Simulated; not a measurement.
# AlRh, a composed functional: a self-consistent calculation at fixed positions

Program: an electronic-structure code (development build), plane waves with its own PAW datasets. The cell is a known structure type with other elements put in, at an estimated volume. It was generated, and needn't be a real material.

## Input

Lengths are in Å, energies in eV and positions fractional. Keys for the starting density, mixing and convergence are left out.

```yaml
crystal:
  lattice:
    - [0.0, 2.31934086, 2.31934086]
    - [2.31934086, 0.0, 2.31934086]
    - [2.31934086, 2.31934086, 0.0]
  atoms:
    - { symbol: Al, position: [0.0, 0.0, 0.0] }
    - { symbol: Rh, position: [0.5, 0.5, 0.5] }
kpoints:
  mp_grid: { grid: [7, 7, 7], shift: [0.0, 0.0, 0.0] }
magnetization:
  spin_polarized: false
scf:
  occupations: { method: gaussian, width: 0.1949 }
  lower_state_search: "off"
hamiltonian:
  pseudopotentials: { kind: paw }
  xc: { exchange: r2scan, correlation: pbesol }
basis:
  ecutwfc: 500
```

## Result

- Free energy: -6965.6566 eV per cell, -3482.8283 eV per atom (its zero depends on the PAW datasets)
- Energy extrapolated to zero smearing: -6965.6499 eV per cell
- Valence electrons: 20
- k-points at the start of the run: 20
- Spin: not polarised

Electrons near each atom are the smooth valence density's integral over a sphere (radii in Å: Al 1.40, Rh 1.40). The spheres may overlap, only waves up to 11 Å⁻¹ are summed, and the values aren't ionic charges.

| Atom | Electrons |
|---|---|
| Al 1 | 3.23 |
| Rh 2 | 16.94 |

Long-wave Fourier components of the smooth valence density, as its integral over the cell times exp(-iG·r), in electrons:

| h k l | d, Å | Re | Im |
|---|---|---|---|
| 0 0 1 | 2.678 | -9.47 | 0.00 |
| 0 1 0 | 2.678 | -9.47 | 0.00 |
| 1 0 0 | 2.678 | -9.47 | 0.00 |
| 1 1 1 | 2.678 | -9.47 | 0.00 |
| 0 1 1 | 2.319 | 8.27 | 0.00 |
| 1 0 1 | 2.319 | 8.27 | 0.00 |
| 1 1 0 | 2.319 | 8.27 | 0.00 |
| 0 1 -1 | 1.640 | 4.50 | 0.00 |
| 1 0 -1 | 1.640 | 4.50 | 0.00 |
| 1 1 2 | 1.640 | 4.50 | 0.00 |
| 1 2 1 | 1.640 | 4.50 | 0.00 |
| 1 -1 0 | 1.640 | 4.50 | 0.00 |
| 2 1 1 | 1.640 | 4.50 | 0.00 |
| 0 1 2 | 1.399 | -3.24 | 0.00 |

This state isn't known to be the ground state.
